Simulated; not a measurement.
# WIr2Ge2, LDA with spin-orbit coupling: a self-consistent calculation at fixed positions

Program: an electronic-structure code (development build), plane waves with its own PAW datasets. The cell is a known structure type with other elements put in, then strained and with its atoms displaced. It was generated, and needn't be a real material.

## Input

Lengths are in Å, energies in eV and positions fractional. Keys for the starting density, mixing and convergence are left out.

```yaml
crystal:
  lattice:
    - [0.003198, 3.901916, -0.001407]
    - [3.903078, 0.003198, -0.000783]
    - [1.95405, 1.954195, -4.551148]
  atoms:
    - { symbol: W, position: [0.009878, 0.98383, 0.015336] }
    - { symbol: Ir, position: [0.755694, 0.245073, 0.497251] }
    - { symbol: Ir, position: [0.266045, 0.765447, 0.489833] }
    - { symbol: Ge, position: [0.396175, 0.380328, 0.259302] }
    - { symbol: Ge, position: [0.626346, 0.634543, 0.74484] }
kpoints:
  mp_grid: { grid: [5, 5, 4], shift: [0.5, 0.5, 0.0] }
magnetization:
  noncollinear: true
  spin_orbit: true
scf:
  occupations: { method: fermi_dirac }
hamiltonian:
  pseudopotentials: { kind: paw_fr }
  xc: lda
basis:
  ecutwfc: 420
```

## Result

- Free energy: -41968.6992 eV per cell, -8393.7398 eV per atom (its zero depends on the PAW datasets)
- Energy extrapolated to zero smearing: -41968.6260 eV per cell
- Valence electrons: 76
- k-points at the start of the run: 51
- Spin: spinor wavefunctions, with every site's spin moment under 0.01 μB

Electrons near each atom are the smooth valence density's integral over a sphere (radii in Å: W 1.40, Ir 1.40, Ge 1.40). The spheres may overlap, only waves up to 11 Å⁻¹ are summed, and the values aren't ionic charges.

| Atom | Electrons |
|---|---|
| W 1 | 12.17 |
| Ir 2 | 16.85 |
| Ir 3 | 16.84 |
| Ge 4 | 14.75 |
| Ge 5 | 14.49 |

Long-wave Fourier components of the smooth valence density, as its integral over the cell times exp(-iG·r), in electrons:

| h k l | d, Å | Re | Im |
|---|---|---|---|
| 0 0 1 | 4.550 | -17.3 | -2.08 |
| 0 1 1 | 3.588 | -6.72 | 0.91 |
| 1 0 1 | 3.587 | -4.42 | -0.28 |
| 0 1 0 | 3.587 | -4.62 | 1.55 |
| 1 0 0 | 3.585 | -7.94 | 0.64 |
| 1 1 1 | 2.762 | 6.53 | -1.67 |
| 1 -1 0 | 2.757 | 6.58 | -0.89 |
| 1 0 2 | 2.396 | 18.9 | -2.69 |
| 0 1 2 | 2.396 | 18.4 | -1.42 |
| 0 1 -1 | 2.395 | 16.5 | 0.76 |
| 1 0 -1 | 2.394 | 17.9 | -0.57 |
| 1 1 2 | 2.362 | 17.8 | -0.76 |
| 1 1 0 | 2.360 | 20.9 | -1.37 |
| 1 -1 1 | 2.358 | 18.0 | -1.21 |

This state isn't known to be the ground state.
